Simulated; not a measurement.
# Ga4BaLi, PBE: a self-consistent calculation at fixed positions

Program: an electronic-structure code (development build), plane waves with its own PAW datasets. The cell is a known structure type with other elements put in, then strained and with its atoms displaced. It was generated, and needn't be a real material.

## Input

Lengths are in Å, energies in eV and positions fractional. Keys for the starting density, mixing and convergence are left out.

```yaml
crystal:
  lattice:
    - [4.321324, 0.132112, -0.164844]
    - [-2.04625, 3.649528, 0.163352]
    - [-0.262404, 0.148755, 6.91503]
  atoms:
    - { symbol: Ga, position: [0.643917, 0.338046, 0.202247] }
    - { symbol: Ga, position: [0.660162, 0.329848, 0.784789] }
    - { symbol: Ga, position: [0.336878, 0.712804, 0.308581] }
    - { symbol: Ga, position: [0.32693, 0.663498, 0.677013] }
    - { symbol: Ba, position: [0.987125, 0.981529, 0.996945] }
    - { symbol: Li, position: [0.995592, 0.983917, 0.496188] }
kpoints:
  mp_grid: { grid: [5, 5, 3], shift: [0.0, 0.0, 0.0] }
magnetization:
  spin_polarized: false
scf:
  occupations: { method: fermi_dirac }
  lower_state_search: "off"
hamiltonian:
  pseudopotentials: { kind: paw }
  xc: pbe
basis:
  ecutwfc: 420
```

## Result

- Free energy: -21286.3747 eV per cell, -3547.7291 eV per atom (its zero depends on the PAW datasets)
- Energy extrapolated to zero smearing: -21286.3329 eV per cell
- Valence electrons: 65
- k-points at the start of the run: 38
- Spin: not polarised

Electrons near each atom are the smooth valence density's integral over a sphere (radii in Å: Ga 1.40, Ba 1.40, Li 1.40). The spheres may overlap, only waves up to 11 Å⁻¹ are summed, and the values aren't ionic charges.

| Atom | Electrons |
|---|---|
| Ga 1 | 12.25 |
| Ga 2 | 12.25 |
| Ga 3 | 12.23 |
| Ga 4 | 12.21 |
| Ba 5 | 7.69 |
| Li 6 | 2.75 |

Long-wave Fourier components of the smooth valence density, as its integral over the cell times exp(-iG·r), in electrons:

| h k l | d, Å | Re | Im |
|---|---|---|---|
| 0 0 1 | 6.894 | 1.88 | -0.09 |
| 1 0 0 | 3.831 | -14.8 | -0.68 |
| 0 1 0 | 3.707 | -10.9 | 1.82 |
| 1 -1 0 | 3.624 | -13.9 | -2.88 |
| 0 0 2 | 3.447 | -23.7 | -2.32 |
| 1 0 -1 | 3.415 | 3.95 | 9.83 |
| 1 -1 -1 | 3.332 | 6.34 | -11.1 |
| 0 1 1 | 3.331 | 4.41 | -13.0 |
| 1 0 1 | 3.286 | 2.20 | 12.3 |
| 0 1 -1 | 3.203 | 0.67 | -8.83 |
| 1 -1 1 | 3.097 | 2.87 | -9.63 |
| 1 0 -2 | 2.622 | 18.6 | -3.14 |
| 1 -1 -2 | 2.616 | 16.9 | 4.63 |
| 0 1 2 | 2.586 | 14.7 | 5.60 |

This state isn't known to be the ground state.
